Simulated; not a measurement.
# Rb2Cl6Pb, r2SCAN: a self-consistent calculation at fixed positions

Program: an electronic-structure code (development build), plane waves with its own PAW datasets. The cell is a slab in vacuum. It was generated, and needn't be a real material.

## Input

Lengths are in Å, energies in eV and positions fractional. Keys for the starting density, mixing and convergence are left out.

```yaml
crystal:
  lattice:
    - [7.101341, 0.0, 0.0]
    - [3.550423, -6.376315, 0.0]
    - [0.0, 0.0, 20.75472489]
  atoms:
    - { symbol: Rb, position: [0.517713, 0.505257, 0.56755142] }
    - { symbol: Rb, position: [0.840088, 0.838109, 0.43795942] }
    - { symbol: Cl, position: [0.018781, 0.506652, 0.56818571] }
    - { symbol: Cl, position: [0.342054, 0.32922, 0.43517802] }
    - { symbol: Cl, position: [0.341175, 0.850221, 0.43582161] }
    - { symbol: Cl, position: [0.024485, 0.023748, 0.56350223] }
    - { symbol: Cl, position: [0.496373, 0.011734, 0.56900066] }
    - { symbol: Cl, position: [0.855166, 0.319087, 0.43099934] }
    - { symbol: Pb, position: [0.189025, 0.173601, 0.49828479] }
kpoints:
  mp_grid: { grid: [3, 3, 1], shift: [0.0, 0.5, 0.0] }
magnetization:
  spin_polarized: false
scf:
  occupations: { method: fermi_dirac }
hamiltonian:
  pseudopotentials: { kind: paw }
  xc: r2scan
basis:
  ecutwfc: 500
```

## Result

- Free energy: -24990.9386 eV per cell, -2776.7710 eV per atom (its zero depends on the PAW datasets)
- Energy extrapolated to zero smearing: -24990.9386 eV per cell
- Valence electrons: 74
- k-points at the start of the run: 5
- Spin: not polarised

Electrons near each atom are the smooth valence density's integral over a sphere (radii in Å: Rb 1.40, Cl 1.28, Pb 1.40). The spheres may overlap, only waves up to 11 Å⁻¹ are summed, and the values aren't ionic charges.

| Atom | Electrons |
|---|---|
| Rb 1 | 7.43 |
| Rb 2 | 7.44 |
| Cl 3 | 6.22 |
| Cl 4 | 6.29 |
| Cl 5 | 6.26 |
| Cl 6 | 6.28 |
| Cl 7 | 6.26 |
| Cl 8 | 6.23 |
| Pb 9 | 12.20 |

Long-wave Fourier components of the smooth valence density, as its integral over the cell times exp(-iG·r), in electrons:

| h k l | d, Å | Re | Im |
|---|---|---|---|
| 0 0 1 | 20.755 | -67.8 | 0.24 |
| 0 0 2 | 10.377 | 51.1 | -0.28 |
| 0 0 3 | 6.918 | -28.8 | 0.01 |
| 0 1 0 | 6.376 | 6.14 | -11.1 |
| 1 0 0 | 6.204 | 4.23 | -11.1 |
| 1 1 0 | 6.204 | -7.79 | -9.76 |
| 0 1 1 | 6.095 | -6.09 | 9.56 |
| 0 1 -1 | 6.095 | -6.09 | 11.9 |
| 1 0 1 | 5.944 | -3.68 | 9.91 |
| 1 0 -1 | 5.944 | -4.75 | 11.9 |
| 1 1 1 | 5.944 | 8.05 | 9.80 |
| 1 1 -1 | 5.944 | 7.14 | 9.05 |
| 0 1 2 | 5.433 | 5.85 | -7.68 |
| 0 1 -2 | 5.433 | 6.00 | -11.9 |

This state isn't known to be the ground state.
